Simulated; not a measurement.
# Cd3Zr, a composed functional: a self-consistent calculation at fixed positions

Program: an electronic-structure code (development build), plane waves with its own PAW datasets. The cell is a slab in vacuum. It was generated, and needn't be a real material.

## Input

Lengths are in Å, energies in eV and positions fractional. Keys for the starting density, mixing and convergence are left out.

```yaml
crystal:
  lattice:
    - [4.379103, 0.0, 0.0]
    - [0.11721, 4.288592, 0.0]
    - [0.0, 0.0, 16.616924]
  atoms:
    - { symbol: Cd, position: [0.491353, 0.028999, 0.06508] }
    - { symbol: Cd, position: [0.498086, 0.543575, 0.195383] }
    - { symbol: Cd, position: [0.991342, 0.517016, 0.058282] }
    - { symbol: Zr, position: [0.993294, 0.0251, 0.202807] }
kpoints:
  mp_grid: { grid: [4, 4, 1], shift: [0.5, 0.0, 0.0] }
magnetization:
  spin_polarized: false
scf:
  occupations: { method: fermi_dirac }
  lower_state_search: "off"
hamiltonian:
  pseudopotentials: { kind: paw }
  xc: { exchange: r2scan, correlation: pbe }
basis:
  ecutwfc: 500
```

## Result

- Free energy: -28995.1866 eV per cell, -7248.7967 eV per atom (its zero depends on the PAW datasets)
- Energy extrapolated to zero smearing: -28995.1331 eV per cell
- Valence electrons: 72
- k-points at the start of the run: 8
- Spin: not polarised

Electrons near each atom are the smooth valence density's integral over a sphere (radii in Å: Cd 1.40, Zr 1.40). The spheres may overlap, only waves up to 11 Å⁻¹ are summed, and the values aren't ionic charges.

| Atom | Electrons |
|---|---|
| Cd 1 | 18.71 |
| Cd 2 | 18.83 |
| Cd 3 | 18.68 |
| Zr 4 | 9.75 |

Long-wave Fourier components of the smooth valence density, as its integral over the cell times exp(-iG·r), in electrons:

| h k l | d, Å | Re | Im |
|---|---|---|---|
| 0 0 1 | 16.617 | 46.5 | -44.6 |
| 0 0 2 | 8.309 | 3.38 | -44.3 |
| 0 0 3 | 5.539 | -8.66 | -17.2 |
| 1 0 0 | 4.378 | -8.32 | 0.14 |
| 0 1 0 | 4.289 | -7.98 | 1.95 |
| 1 0 1 | 4.233 | -2.63 | 8.41 |
| 1 0 -1 | 4.233 | -2.84 | -8.31 |
| 0 0 4 | 4.154 | 6.64 | -8.65 |
| 0 1 1 | 4.152 | -0.83 | 6.72 |
| 0 1 -1 | 4.152 | -5.63 | -6.70 |
| 1 0 2 | 3.873 | 6.95 | 6.41 |
| 1 0 -2 | 3.873 | 6.93 | -6.54 |
| 0 1 2 | 3.811 | 5.67 | 1.42 |
| 0 1 -2 | 3.811 | 3.59 | -7.43 |

This state isn't known to be the ground state.
